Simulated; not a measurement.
# Co3S2Sn2, r2SCAN: a self-consistent calculation at fixed positions

Program: an electronic-structure code (development build), plane waves with its own PAW datasets. The cell matches entry 1528948 of the Crystallography Open Database, at 1.040 times its volume per atom.

## Input

Lengths are in Å, energies in eV and positions fractional. Keys for the starting density, mixing and convergence are left out.

```yaml
crystal:
  lattice:
    - [2.71370852, 1.5667622, 4.43298829]
    - [-2.71370852, 1.5667622, 4.43298829]
    - [0.0, -3.13351427, 4.43298829]
  atoms:
    - { symbol: Co, position: [0.0, 0.0, 0.5] }
    - { symbol: Co, position: [0.5, 0.0, 0.0] }
    - { symbol: Co, position: [0.0, 0.5, 0.0] }
    - { symbol: S, position: [0.283, 0.283, 0.283] }
    - { symbol: S, position: [0.717, 0.717, 0.717] }
    - { symbol: Sn, position: [0.5, 0.5, 0.5] }
    - { symbol: Sn, position: [0.0, 0.0, 0.0] }
kpoints:
  mp_grid: { grid: [4, 4, 4], shift: [0.0, 0.0, 0.0] }
magnetization:
  spin_polarized: true
scf:
  occupations: { method: fermi_dirac }
hamiltonian:
  pseudopotentials: { kind: paw }
  xc: r2scan
basis:
  ecutwfc: 500
```

## Result

- Free energy: -29285.4550 eV per cell, -4183.6364 eV per atom (its zero depends on the PAW datasets)
- Energy extrapolated to zero smearing: -29285.4063 eV per cell
- Valence electrons: 91
- k-points at the start of the run: 13
- Spin: collinear
- Total spin moment of the cell: about 1.1 μB

Electrons near each atom are the smooth valence density's integral over a sphere (radii in Å: Co 1.39, S 1.32, Sn 1.40). The spheres may overlap, only waves up to 11 Å⁻¹ are summed, and the values aren't ionic charges. The spin moments are the program's own, from other spheres that don't overlap.

| Atom | Electrons | Spin moment, μB |
|---|---|---|
| Co 1 | 17.10 | 0.49 |
| Co 2 | 17.10 | 0.49 |
| Co 3 | 17.10 | 0.49 |
| S 4 | 5.55 | -0.02 |
| S 5 | 5.55 | -0.02 |
| Sn 6 | 12.25 | -0.03 |
| Sn 7 | 12.21 | -0.04 |

Long-wave Fourier components of the smooth valence density, as its integral over the cell times exp(-iG·r), in electrons:

| h k l | d, Å | Re | Im |
|---|---|---|---|
| 1 1 1 | 4.433 | -39.3 | 0.00 |
| 1 0 0 | 4.432 | 13.0 | 0.00 |
| 0 0 1 | 4.432 | 13.0 | 0.00 |
| 0 1 0 | 4.432 | 13.0 | 0.00 |
| 0 1 1 | 3.838 | -1.15 | 0.00 |
| 1 0 1 | 3.838 | -1.15 | 0.00 |
| 1 1 0 | 3.838 | -1.15 | 0.00 |
| 1 1 2 | 2.714 | 5.73 | 0.00 |
| 2 1 1 | 2.714 | 5.73 | 0.00 |
| 1 2 1 | 2.714 | 5.73 | 0.00 |
| 1 -1 0 | 2.714 | 7.07 | 0.00 |
| 1 0 -1 | 2.714 | 7.07 | 0.00 |
| 0 1 -1 | 2.714 | 7.07 | 0.00 |
| 1 2 2 | 2.315 | 8.07 | 0.00 |

This state isn't known to be the ground state.
